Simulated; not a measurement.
# SnNa2S4, r2SCAN: a self-consistent calculation at fixed positions

Program: an electronic-structure code (development build), plane waves with its own PAW datasets. The cell is a crystal's, with a point defect. It was generated, and needn't be a real material.

## Input

Lengths are in Å, energies in eV and positions fractional. Keys for the starting density, mixing and convergence are left out.

```yaml
crystal:
  lattice:
    - [4.645375, 4.744919, -0.059217]
    - [4.679597, -4.778637, 0.002462]
    - [4.698209, 0.013728, -4.749709]
  atoms:
    - { symbol: Sn, position: [0.266627, 0.75514, 0.992402] }
    - { symbol: Na, position: [0.837013, 0.192461, 0.974426] }
    - { symbol: Na, position: [0.531079, 0.431304, 0.550882] }
    - { symbol: S, position: [0.595798, 0.85874, 0.000457] }
    - { symbol: S, position: [0.100819, 0.393516, 0.081163] }
    - { symbol: S, position: [0.293082, 0.041857, 0.594398] }
    - { symbol: S, position: [0.943277, 0.703106, 0.406874] }
kpoints:
  mp_grid: { grid: [4, 4, 4], shift: [0.0, 0.0, 0.5] }
magnetization:
  spin_polarized: false
scf:
  occupations: { method: gaussian, width: 0.0398 }
  lower_state_search: "off"
hamiltonian:
  pseudopotentials: { kind: paw }
  xc: r2scan
basis:
  ecutwfc: 500
```

## Result

- Free energy: -12641.2585 eV per cell, -1805.8941 eV per atom (its zero depends on the PAW datasets)
- Energy extrapolated to zero smearing: -12641.2515 eV per cell
- Valence electrons: 56
- k-points at the start of the run: 32
- Spin: not polarised

Electrons near each atom are the smooth valence density's integral over a sphere (radii in Å: Sn 1.40, Na 1.40, S 1.32). The spheres may overlap, only waves up to 11 Å⁻¹ are summed, and the values aren't ionic charges.

| Atom | Electrons |
|---|---|
| Sn 1 | 12.61 |
| Na 2 | 8.20 |
| Na 3 | 8.21 |
| S 4 | 5.24 |
| S 5 | 5.25 |
| S 6 | 5.23 |
| S 7 | 5.22 |

Long-wave Fourier components of the smooth valence density, as its integral over the cell times exp(-iG·r), in electrons:

| h k l | d, Å | Re | Im |
|---|---|---|---|
| 1 0 1 | 5.479 | 8.05 | -10.3 |
| 0 1 1 | 5.459 | 10.4 | 8.93 |
| 0 1 0 | 5.455 | -1.48 | 4.78 |
| 1 0 0 | 5.383 | -1.66 | -6.06 |
| 1 -1 0 | 4.761 | -10.6 | 2.09 |
| 0 0 1 | 4.721 | 11.8 | 2.00 |
| 1 1 1 | 4.662 | 10.5 | 0.72 |
| 1 -1 1 | 3.374 | -17.5 | 21.8 |
| 0 2 1 | 3.343 | -17.7 | 2.22 |
| 1 1 2 | 3.340 | 11.3 | -0.73 |
| 1 -1 -1 | 3.331 | -21.2 | 19.8 |
| 2 0 1 | 3.319 | -17.0 | -0.24 |
| 1 1 0 | 3.295 | 12.7 | -1.98 |
| 1 -2 0 | 2.876 | -10.2 | 9.21 |

This state isn't known to be the ground state.
